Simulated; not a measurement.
# In2Cs2S4, PBE with spin-orbit coupling: a self-consistent calculation at fixed positions

Program: an electronic-structure code (development build), plane waves with its own PAW datasets. The cell is a known structure type with other elements put in, then strained and with its atoms displaced. It was generated, and needn't be a real material.

## Input

Lengths are in Å, energies in eV and positions fractional. Keys for the starting density, mixing and convergence are left out.

```yaml
crystal:
  lattice:
    - [4.149793, 6.342484, -0.003708]
    - [3.79457, -6.126507, 0.08314]
    - [2.409536, 0.105727, -5.611762]
  atoms:
    - { symbol: In, position: [0.99041, 0.00529, 0.717843] }
    - { symbol: In, position: [0.016603, 0.025471, 0.226322] }
    - { symbol: Cs, position: [0.384709, 0.694699, 0.722783] }
    - { symbol: Cs, position: [0.615396, 0.33904, 0.280537] }
    - { symbol: S, position: [0.287025, 0.087592, 0.901201] }
    - { symbol: S, position: [0.937361, 0.732189, 0.590074] }
    - { symbol: S, position: [0.711417, 0.940762, 0.082799] }
    - { symbol: S, position: [0.050056, 0.289368, 0.40727] }
kpoints:
  mp_grid: { grid: [3, 3, 3], shift: [0.0, 0.5, 0.5] }
magnetization:
  noncollinear: true
  spin_orbit: true
scf:
  occupations: { method: fermi_dirac }
hamiltonian:
  pseudopotentials: { kind: paw_fr }
  xc: pbe
basis:
  ecutwfc: 420
```

## Result

- Free energy: -26164.0360 eV per cell, -3270.5045 eV per atom (its zero depends on the PAW datasets)
- Energy extrapolated to zero smearing: -26164.0360 eV per cell
- Valence electrons: 68
- k-points at the start of the run: 14
- Spin: spinor wavefunctions, with every site's spin moment under 0.01 μB

Electrons near each atom are the smooth valence density's integral over a sphere (radii in Å: In 1.40, Cs 1.40, S 1.32). The spheres may overlap, only waves up to 11 Å⁻¹ are summed, and the values aren't ionic charges.

| Atom | Electrons |
|---|---|
| In 1 | 11.87 |
| In 2 | 11.75 |
| Cs 3 | 6.68 |
| Cs 4 | 6.68 |
| S 5 | 5.36 |
| S 6 | 5.50 |
| S 7 | 5.30 |
| S 8 | 5.46 |

Long-wave Fourier components of the smooth valence density, as the integral over the cell of the density times exp(-iG·r), in electrons:

| h k l | d, Å | Re | Im |
|---|---|---|---|
| 1 0 0 | 6.444 | 19.4 | -0.09 |
| 1 -1 0 | 6.227 | 22.6 | 1.69 |
| 0 1 0 | 6.192 | 23.5 | -2.19 |
| 0 0 1 | 5.635 | -2.78 | 0.27 |
| 1 0 1 | 5.232 | 0.93 | -0.70 |
| 0 1 1 | 5.040 | -5.35 | 0.77 |
| 1 -1 1 | 4.209 | -0.66 | 0.15 |
| 1 -1 -1 | 4.148 | 1.13 | 0.46 |
| 1 1 1 | 3.813 | -2.49 | -0.36 |
| 2 -1 0 | 3.684 | 20.8 | 1.47 |
| 1 1 0 | 3.663 | 16.9 | -2.37 |
| 1 0 -1 | 3.661 | -12.9 | -0.14 |
| 0 1 -1 | 3.632 | 17.0 | -1.81 |
| 1 -2 0 | 3.543 | 21.9 | 4.13 |

This state isn't known to be the ground state.
